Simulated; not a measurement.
# Cu5Nb, a composed functional: a self-consistent calculation at fixed positions

Program: an electronic-structure code (development build), plane waves with its own PAW datasets. The cell is a known structure type with other elements put in, then strained and with its atoms displaced. It was generated, and needn't be a real material.

## Input

Lengths are in Å, energies in eV and positions fractional. Keys for the starting density, mixing and convergence are left out.

```yaml
crystal:
  lattice:
    - [-0.052183, 3.261815, 3.348022]
    - [3.358051, -0.117263, 3.413102]
    - [3.365341, 3.334184, -0.124553]
  atoms:
    - { symbol: Cu, position: [0.222858, 0.281056, 0.210466] }
    - { symbol: Cu, position: [0.639147, 0.600709, 0.626691] }
    - { symbol: Cu, position: [0.101124, 0.638278, 0.672887] }
    - { symbol: Cu, position: [0.56869, 0.641124, 0.120373] }
    - { symbol: Cu, position: [0.631771, 0.139059, 0.653732] }
    - { symbol: Nb, position: [0.980857, 0.012243, 0.973336] }
kpoints:
  mp_grid: { grid: [5, 5, 5], shift: [0.5, 0.5, 0.5] }
magnetization:
  spin_polarized: false
scf:
  occupations: { method: cold, width: 0.0602 }
  lower_state_search: "off"
hamiltonian:
  pseudopotentials: { kind: paw }
  xc: { exchange: { rpbe: 0.11, b88: 0.89 }, correlation: pbe }
basis:
  ecutwfc: 420
```

## Result

- Free energy: -37732.0863 eV per cell, -6288.6811 eV per atom (its zero depends on the PAW datasets)
- Energy extrapolated to zero smearing: -37732.0865 eV per cell
- Valence electrons: 108
- k-points at the start of the run: 63
- Spin: not polarised

Electrons near each atom are the smooth valence density's integral over a sphere (radii in Å: Cu 1.40, Nb 1.40). The spheres may overlap, only waves up to 11 Å⁻¹ are summed, and the values aren't ionic charges.

| Atom | Electrons |
|---|---|
| Cu 1 | 18.56 |
| Cu 2 | 19.12 |
| Cu 3 | 19.08 |
| Cu 4 | 18.98 |
| Cu 5 | 19.16 |
| Nb 6 | 11.24 |

Long-wave Fourier components of the smooth valence density, as its integral over the cell times exp(-iG·r), in electrons:

| h k l | d, Å | Re | Im |
|---|---|---|---|
| 0 0 1 | 3.997 | -3.68 | 13.9 |
| 0 1 0 | 3.987 | -17.8 | 5.52 |
| 1 0 0 | 3.886 | -11.6 | 6.54 |
| 1 1 1 | 3.807 | -20.2 | -0.38 |
| 1 1 0 | 3.438 | -1.86 | 1.06 |
| 0 1 1 | 3.387 | -6.13 | 0.58 |
| 1 0 1 | 3.353 | -15.1 | -4.86 |
| 0 1 -1 | 2.470 | 16.6 | -1.44 |
| 1 0 -1 | 2.435 | 20.0 | -10.3 |
| 1 -1 0 | 2.400 | 15.6 | 4.61 |
| 1 2 1 | 2.392 | 18.2 | 1.70 |
| 1 1 2 | 2.366 | 13.2 | -9.41 |
| 2 1 1 | 2.336 | 13.0 | 11.1 |
| 1 1 -1 | 2.106 | 21.4 | -23.2 |

This state isn't known to be the ground state.
